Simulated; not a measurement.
# ErS2P3Rh2Ba, PBE: a self-consistent calculation at fixed positions

Program: an electronic-structure code (development build), plane waves with its own PAW datasets. The cell is a stack of two films. It was generated, and needn't be a real material.

## Input

Lengths are in Å, energies in eV and positions fractional. Keys for the starting density, mixing and convergence are left out.

```yaml
crystal:
  lattice:
    - [7.727264, 0.018176, -0.01399]
    - [0.571793, -3.845477, -0.011074]
    - [-0.013109, 0.018915, 7.246813]
  atoms:
    - { symbol: Er, position: [0.123393, 0.749514, 0.219758] }
    - { symbol: S, position: [0.346436, 0.225184, 0.182063] }
    - { symbol: S, position: [0.94123, 0.241015, 0.254296] }
    - { symbol: P, position: [0.647718, 0.754531, 0.186314] }
    - { symbol: P, position: [0.931251, 0.981724, 0.873882] }
    - { symbol: P, position: [0.19658, 0.339335, 0.549879] }
    - { symbol: Rh, position: [0.008879, 0.960611, 0.580568] }
    - { symbol: Rh, position: [0.097989, 0.389781, 0.841975] }
    - { symbol: Ba, position: [0.552328, 0.707972, 0.702556] }
kpoints:
  mp_grid: { grid: [3, 5, 3], shift: [0.5, 0.0, 0.5] }
magnetization:
  spin_polarized: false
scf:
  occupations: { method: fermi_dirac }
  lower_state_search: "off"
hamiltonian:
  pseudopotentials: { kind: paw }
  xc: pbe
basis:
  ecutwfc: 420
```

## Result

- Free energy: -34914.8736 eV per cell, -3879.4304 eV per atom (its zero depends on the PAW datasets)
- Energy extrapolated to zero smearing: -34914.5742 eV per cell
- Valence electrons: 93
- k-points at the start of the run: 23
- Spin: not polarised

Electrons near each atom are the smooth valence density's integral over a sphere (radii in Å: Er 1.40, S 1.32, P 1.39, Rh 1.40, Ba 1.40). The spheres may overlap, only waves up to 11 Å⁻¹ are summed, and the values aren't ionic charges.

| Atom | Electrons |
|---|---|
| Er 1 | 20.47 |
| S 2 | 5.24 |
| S 3 | 5.49 |
| P 4 | 3.86 |
| P 5 | 4.91 |
| P 6 | 4.82 |
| Rh 7 | 16.52 |
| Rh 8 | 16.48 |
| Ba 9 | 7.30 |

Long-wave Fourier components of the smooth valence density, as its integral over the cell times exp(-iG·r), in electrons:

| h k l | d, Å | Re | Im |
|---|---|---|---|
| 1 0 0 | 7.646 | 40.1 | -22.8 |
| 0 0 1 | 7.247 | -0.99 | -1.21 |
| 1 0 -1 | 5.267 | 3.96 | -3.76 |
| 1 0 1 | 5.252 | -9.41 | -2.52 |
| 0 1 0 | 3.847 | 3.32 | 9.85 |
| 2 0 0 | 3.823 | 21.2 | -29.2 |
| 1 1 0 | 3.655 | 6.85 | 7.28 |
| 0 0 2 | 3.623 | -22.7 | -10.8 |
| 0 1 -1 | 3.405 | -24.6 | -0.72 |
| 0 1 1 | 3.390 | 1.19 | -5.73 |
| 2 0 -1 | 3.385 | -5.99 | -15.7 |
| 2 0 1 | 3.377 | -8.15 | 7.09 |
| 1 0 -2 | 3.278 | -4.53 | 8.53 |
| 1 1 -1 | 3.272 | -23.3 | 12.8 |

This state isn't known to be the ground state.
